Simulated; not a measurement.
# Ga4CaBaO8, a composed functional: a self-consistent calculation at fixed positions

Program: an electronic-structure code (development build), plane waves with its own PAW datasets. The cell is a slab in vacuum. It was generated, and needn't be a real material.

## Input

Lengths are in Å, energies in eV and positions fractional. Keys for the starting density, mixing and convergence are left out.

```yaml
crystal:
  lattice:
    - [6.737147, 0.0, 0.0]
    - [-1.589472, -6.662887, 0.0]
    - [0.0, 0.0, 17.343081]
  atoms:
    - { symbol: Ga, position: [0.206094, 0.352588, 0.243716] }
    - { symbol: Ga, position: [0.388012, 0.019953, 0.152396] }
    - { symbol: Ga, position: [0.65885, 0.763217, 0.248329] }
    - { symbol: Ga, position: [0.960771, 0.59498, 0.145119] }
    - { symbol: Ca, position: [0.423748, 0.560305, 0.056007] }
    - { symbol: Ba, position: [0.936221, 0.106163, 0.081755] }
    - { symbol: O, position: [0.319326, 0.258563, 0.155381] }
    - { symbol: O, position: [0.468846, 0.94219, 0.062577] }
    - { symbol: O, position: [0.729372, 0.668794, 0.162313] }
    - { symbol: O, position: [0.044941, 0.536263, 0.067402] }
    - { symbol: O, position: [0.140416, 0.838092, 0.18452] }
    - { symbol: O, position: [0.664297, 0.343371, 0.004499] }
    - { symbol: O, position: [0.976074, 0.381748, 0.231015] }
    - { symbol: O, position: [0.592578, 0.027223, 0.236828] }
kpoints:
  mp_grid: { grid: [3, 3, 1], shift: [0.0, 0.5, 0.0] }
magnetization:
  spin_polarized: false
scf:
  occupations: { method: methfessel_paxton, width: 0.2938 }
  lower_state_search: "off"
hamiltonian:
  pseudopotentials: { kind: paw }
  xc:
    exchange: { pbe: { weight: 1.0, kappa: 0.569, mu: 0.1152 } }
    correlation: lda
basis:
  ecutwfc: 420
```

## Result

- Free energy: -27305.9018 eV per cell, -1950.4216 eV per atom (its zero depends on the PAW datasets)
- Energy extrapolated to zero smearing: -27305.8731 eV per cell
- Valence electrons: 120
- k-points at the start of the run: 5
- Spin: not polarised

Electrons near each atom are the smooth valence density's integral over a sphere (radii in Å: Ga 1.40, Ca 1.40, Ba 1.40, O 0.95). The spheres may overlap, only waves up to 11 Å⁻¹ are summed, and the values aren't ionic charges.

| Atom | Electrons |
|---|---|
| Ga 1 | 12.99 |
| Ga 2 | 13.25 |
| Ga 3 | 12.42 |
| Ga 4 | 14.09 |
| Ca 5 | 8.27 |
| Ba 6 | 7.28 |
| O 7 | 5.71 |
| O 8 | 5.58 |
| O 9 | 5.79 |
| O 10 | 5.82 |
| O 11 | 5.63 |
| O 12 | 5.29 |
| O 13 | 5.74 |
| O 14 | 5.52 |

Long-wave Fourier components of the smooth valence density, as the integral over the cell of the density times exp(-iG·r), in electrons:

| h k l | d, Å | Re | Im |
|---|---|---|---|
| 0 0 1 | 17.343 | 60.3 | -86.5 |
| 0 0 2 | 8.671 | -26.7 | -63.8 |
| 0 1 0 | 6.663 | -8.02 | 3.62 |
| 1 0 0 | 6.553 | -3.08 | -4.62 |
| 0 1 1 | 6.220 | -0.06 | 3.55 |
| 0 1 -1 | 6.220 | -11.0 | -1.74 |
| 1 0 1 | 6.130 | -8.04 | -3.73 |
| 1 0 -1 | 6.130 | 3.35 | -1.95 |
| 0 0 3 | 5.781 | -29.3 | 0.93 |
| 1 -1 0 | 5.331 | -6.60 | 2.57 |
| 0 1 2 | 5.283 | 2.77 | -4.02 |
| 0 1 -2 | 5.283 | -10.1 | -4.80 |
| 1 0 2 | 5.228 | -13.1 | -0.50 |
| 1 0 -2 | 5.228 | 4.80 | 6.86 |

This state isn't known to be the ground state.
